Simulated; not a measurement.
# S8Au2P2, PBE: a self-consistent calculation at fixed positions

Program: an electronic-structure code (development build), plane waves with its own PAW datasets. The cell is a crystal's, with a point defect. It was generated, and needn't be a real material.

## Input

Lengths are in Å, energies in eV and positions fractional. Keys for the starting density, mixing and convergence are left out.

```yaml
crystal:
  lattice:
    - [5.814842, 0.044986, -0.035185]
    - [1.329128, 6.764889, 0.018247]
    - [0.299877, 1.62929, 7.759633]
  atoms:
    - { symbol: S, position: [0.385614, 0.277871, 0.335565] }
    - { symbol: S, position: [0.568041, 0.756489, 0.650981] }
    - { symbol: S, position: [0.046712, 0.031164, 0.701933] }
    - { symbol: Au, position: [0.967827, 0.96575, 0.300108] }
    - { symbol: S, position: [0.154705, 0.530035, 0.667518] }
    - { symbol: S, position: [0.879398, 0.475596, 0.366201] }
    - { symbol: Au, position: [0.969513, 0.019495, 0.995834] }
    - { symbol: S, position: [0.526331, 0.490681, 0.51046] }
    - { symbol: S, position: [0.733417, 0.292309, 0.005739] }
    - { symbol: S, position: [0.261564, 0.688211, 0.014135] }
    - { symbol: P, position: [0.761453, 0.22645, 0.235746] }
    - { symbol: P, position: [0.307811, 0.733056, 0.762734] }
kpoints:
  mp_grid: { grid: [3, 3, 3], shift: [0.0, 0.5, 0.0] }
magnetization:
  spin_polarized: false
scf:
  occupations: { method: fermi_dirac }
  lower_state_search: "off"
hamiltonian:
  pseudopotentials: { kind: paw }
  xc: pbe
basis:
  ecutwfc: 420
```

## Result

- Free energy: -35019.7837 eV per cell, -2918.3153 eV per atom (its zero depends on the PAW datasets)
- Energy extrapolated to zero smearing: -35019.7276 eV per cell
- Valence electrons: 96
- k-points at the start of the run: 14
- Spin: not polarised

Electrons near each atom are the smooth valence density's integral over a sphere (radii in Å: S 1.32, Au 1.40, P 1.39). The spheres may overlap, only waves up to 11 Å⁻¹ are summed, and the values aren't ionic charges.

| Atom | Electrons |
|---|---|
| S 1 | 5.13 |
| S 2 | 5.79 |
| S 3 | 5.29 |
| Au 4 | 18.26 |
| S 5 | 5.33 |
| S 6 | 5.15 |
| Au 7 | 18.31 |
| S 8 | 5.16 |
| S 9 | 6.05 |
| S 10 | 5.46 |
| P 11 | 6.44 |
| P 12 | 6.08 |

Long-wave Fourier components of the smooth valence density, as the integral over the cell of the density times exp(-iG·r), in electrons:

| h k l | d, Å | Re | Im |
|---|---|---|---|
| 0 0 1 | 7.755 | 4.57 | -10.9 |
| 0 1 0 | 6.605 | 19.6 | 0.29 |
| 1 0 0 | 5.697 | 28.2 | 4.13 |
| 0 1 1 | 5.644 | 5.34 | -13.9 |
| 1 1 0 | 4.810 | 43.5 | 5.31 |
| 1 0 -1 | 4.612 | 1.91 | 13.8 |
| 0 1 -1 | 4.578 | 25.8 | 7.56 |
| 1 0 1 | 4.571 | 24.2 | -10.1 |
| 1 1 1 | 4.381 | 27.2 | -7.35 |
| 1 -1 0 | 3.945 | 21.7 | 6.92 |
| 0 0 2 | 3.877 | 0.05 | 5.36 |
| 1 1 -1 | 3.847 | 8.79 | 9.52 |
| 1 -1 -1 | 3.719 | 6.99 | 14.6 |
| 0 1 2 | 3.698 | 1.47 | 2.42 |

This state isn't known to be the ground state.
